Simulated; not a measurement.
# HgTb, r2SCAN: a self-consistent calculation at fixed positions

Program: an electronic-structure code (development build), plane waves with its own PAW datasets. The cell is a known structure type with other elements put in, at an estimated volume. It was generated, and needn't be a real material.

## Input

Lengths are in Å, energies in eV and positions fractional. Keys for the starting density, mixing and convergence are left out.

```yaml
crystal:
  lattice:
    - [0.0, 3.07719969, 3.07719969]
    - [3.07719969, 0.0, 3.07719969]
    - [3.07719969, 3.07719969, 0.0]
  atoms:
    - { symbol: Hg, position: [0.0, 0.0, 0.0] }
    - { symbol: Tb, position: [0.25, 0.25, 0.25] }
kpoints:
  mp_grid: { grid: [5, 5, 5], shift: [0.0, 0.0, 0.0] }
magnetization:
  spin_polarized: false
scf:
  occupations: { method: fermi_dirac, width: 0.0797 }
  lower_state_search: standard
hamiltonian:
  pseudopotentials: { kind: paw }
  xc: r2scan
basis:
  ecutwfc: 500
```

## Result

- Free energy: -23777.8687 eV per cell, -11888.9343 eV per atom (its zero depends on the PAW datasets)
- Energy extrapolated to zero smearing: -23777.8090 eV per cell
- Valence electrons: 39
- k-points at the start of the run: 63 (the crystal's symmetry wasn't imposed)
- Spin: not polarised

Electrons near each atom are the smooth valence density's integral over a sphere (radii in Å: Hg 1.40, Tb 1.40). The spheres may overlap, only waves up to 11 Å⁻¹ are summed, and the values aren't ionic charges.

| Atom | Electrons |
|---|---|
| Hg 1 | 18.96 |
| Tb 2 | 17.05 |

Long-wave Fourier components of the smooth valence density, as its integral over the cell times exp(-iG·r), in electrons:

| h k l | d, Å | Re | Im |
|---|---|---|---|
| 0 0 1 | 3.553 | 14.1 | -12.9 |
| 0 1 0 | 3.553 | 14.1 | -12.9 |
| 1 0 0 | 3.553 | 14.1 | -12.9 |
| 1 1 1 | 3.553 | 14.1 | 12.9 |
| 0 1 1 | 3.077 | 0.87 | -0.01 |
| 1 0 1 | 3.077 | 0.87 | 0.01 |
| 1 1 0 | 3.077 | 0.87 | -0.01 |
| 1 2 1 | 2.176 | 17.4 | 0.00 |
| 2 1 1 | 2.176 | 17.4 | 0.00 |
| 0 1 -1 | 2.176 | 17.4 | 0.00 |
| 1 0 -1 | 2.176 | 17.4 | 0.00 |
| 1 1 2 | 2.176 | 17.4 | 0.00 |
| 1 -1 0 | 2.176 | 17.4 | 0.00 |
| 0 1 2 | 1.856 | 6.76 | 6.92 |

This state isn't known to be the ground state.
